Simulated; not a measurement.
# Zn2Ca2Br2, a composed functional: a self-consistent calculation at fixed positions

Program: an electronic-structure code (development build), plane waves with its own PAW datasets. The cell is a known structure type with other elements put in, at an estimated volume. It was generated, and needn't be a real material.

## Input

Lengths are in Å, energies in eV and positions fractional. Keys for the starting density, mixing and convergence are left out.

```yaml
crystal:
  lattice:
    - [4.674261, 0.0, 0.0]
    - [-2.337131, 4.04803, 0.0]
    - [0.0, 0.0, 7.014725]
  atoms:
    - { symbol: Zn, position: [0.3333, 0.6667, 0.25] }
    - { symbol: Zn, position: [0.6666, 0.3333, 0.75] }
    - { symbol: Ca, position: [0.0, 0.0, 0.0] }
    - { symbol: Ca, position: [0.0, 0.0, 0.5] }
    - { symbol: Br, position: [0.3333, 0.6667, 0.75] }
    - { symbol: Br, position: [0.6666, 0.3333, 0.25] }
kpoints:
  mp_grid: { grid: [5, 5, 3], shift: [0.0, 0.0, 0.0] }
magnetization:
  spin_polarized: false
scf:
  occupations: { method: fermi_dirac }
  lower_state_search: "off"
hamiltonian:
  pseudopotentials: { kind: paw }
  xc: { exchange: rpbe, correlation: pbe }
basis:
  ecutwfc: 420
```

## Result

- Free energy: -15870.9062 eV per cell, -2645.1510 eV per atom (its zero depends on the PAW datasets)
- Energy extrapolated to zero smearing: -15870.8148 eV per cell
- Valence electrons: 58
- k-points at the start of the run: 18
- Spin: not polarised

Electrons near each atom are the smooth valence density's integral over a sphere (radii in Å: Zn 1.40, Ca 1.40, Br 1.40). The spheres may overlap, only waves up to 11 Å⁻¹ are summed, and the values aren't ionic charges.

| Atom | Electrons |
|---|---|
| Zn 1 | 11.22 |
| Zn 2 | 11.22 |
| Ca 3 | 8.47 |
| Ca 4 | 8.47 |
| Br 5 | 6.14 |
| Br 6 | 6.14 |

Long-wave Fourier components of the smooth valence density, as its integral over the cell times exp(-iG·r), in electrons:

| h k l | d, Å | Re | Im |
|---|---|---|---|
| 0 1 0 | 4.048 | -0.17 | 0.00 |
| 1 0 0 | 4.048 | -0.18 | 0.00 |
| 1 -1 0 | 4.048 | -0.18 | 0.00 |
| 0 0 2 | 3.507 | -12.9 | 0.00 |
| 0 1 1 | 3.506 | 9.61 | 0.00 |
| 0 1 -1 | 3.506 | -9.61 | 0.00 |
| 1 0 1 | 3.506 | -9.61 | 0.00 |
| 1 0 -1 | 3.506 | 9.61 | 0.00 |
| 1 -1 1 | 3.506 | 9.61 | 0.00 |
| 1 -1 -1 | 3.506 | -9.61 | 0.00 |
| 0 1 2 | 2.651 | 20.0 | 0.00 |
| 0 1 -2 | 2.651 | 20.0 | 0.00 |
| 1 0 2 | 2.651 | 20.0 | 0.00 |
| 1 0 -2 | 2.651 | 20.0 | 0.00 |

This state isn't known to be the ground state.
